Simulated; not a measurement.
# LaAlO3, a composed functional: a self-consistent calculation at fixed positions

Program: an electronic-structure code (development build), plane waves with its own PAW datasets. The cell matches entry 2206576 of the Crystallography Open Database, at 1.033 times its volume per atom.

## Input

Lengths are in Å, energies in eV and positions fractional. Keys for the starting density, mixing and convergence are left out.

```yaml
crystal:
  lattice:
    - [3.832835, 0.0, 0.0]
    - [0.0, 3.832835, 0.0]
    - [0.0, 0.0, 3.832835]
  atoms:
    - { symbol: La, position: [0.0, 0.0, 0.0] }
    - { symbol: Al, position: [0.5, 0.5, 0.5] }
    - { symbol: O, position: [0.0, 0.5, 0.5] }
    - { symbol: O, position: [0.5, 0.0, 0.5] }
    - { symbol: O, position: [0.5, 0.5, 0.0] }
kpoints:
  mp_grid: { grid: [5, 5, 5], shift: [0.0, 0.0, 0.0] }
magnetization:
  spin_polarized: false
scf:
  occupations: { method: fermi_dirac, width: 0.0318 }
  lower_state_search: "off"
hamiltonian:
  pseudopotentials: { kind: paw }
  xc: { exchange: pbe, correlation: none }
basis:
  ecutwfc: 420
```

## Result

- Free energy: -8376.5800 eV per cell, -1675.3160 eV per atom (its zero depends on the PAW datasets)
- Energy extrapolated to zero smearing: -8376.5800 eV per cell
- Valence electrons: 32
- k-points at the start of the run: 10
- Spin: not polarised

Electrons near each atom are the smooth valence density's integral over a sphere (radii in Å: La 1.40, Al 1.40, O 0.95). The spheres may overlap, only waves up to 11 Å⁻¹ are summed, and the values aren't ionic charges.

| Atom | Electrons |
|---|---|
| La 1 | 8.14 |
| Al 2 | 3.77 |
| O 3 | 5.81 |
| O 4 | 5.81 |
| O 5 | 5.81 |

Long-wave Fourier components of the smooth valence density, as its integral over the cell times exp(-iG·r), in electrons:

| h k l | d, Å | Re | Im |
|---|---|---|---|
| 0 0 1 | 3.833 | -0.49 | 0.00 |
| 0 1 0 | 3.833 | -0.49 | 0.00 |
| 1 0 0 | 3.833 | -0.49 | 0.00 |
| 0 1 1 | 2.710 | -0.66 | 0.00 |
| 0 1 -1 | 2.710 | -0.66 | 0.00 |
| 1 0 1 | 2.710 | -0.66 | 0.00 |
| 1 0 -1 | 2.710 | -0.66 | 0.00 |
| 1 1 0 | 2.710 | -0.66 | 0.00 |
| 1 -1 0 | 2.710 | -0.66 | 0.00 |
| 1 1 1 | 2.213 | 12.6 | 0.00 |
| 1 1 -1 | 2.213 | 12.6 | 0.00 |
| 1 -1 1 | 2.213 | 12.6 | 0.00 |
| 1 -1 -1 | 2.213 | 12.6 | 0.00 |
| 0 0 2 | 1.916 | 9.70 | 0.00 |

This state isn't known to be the ground state.
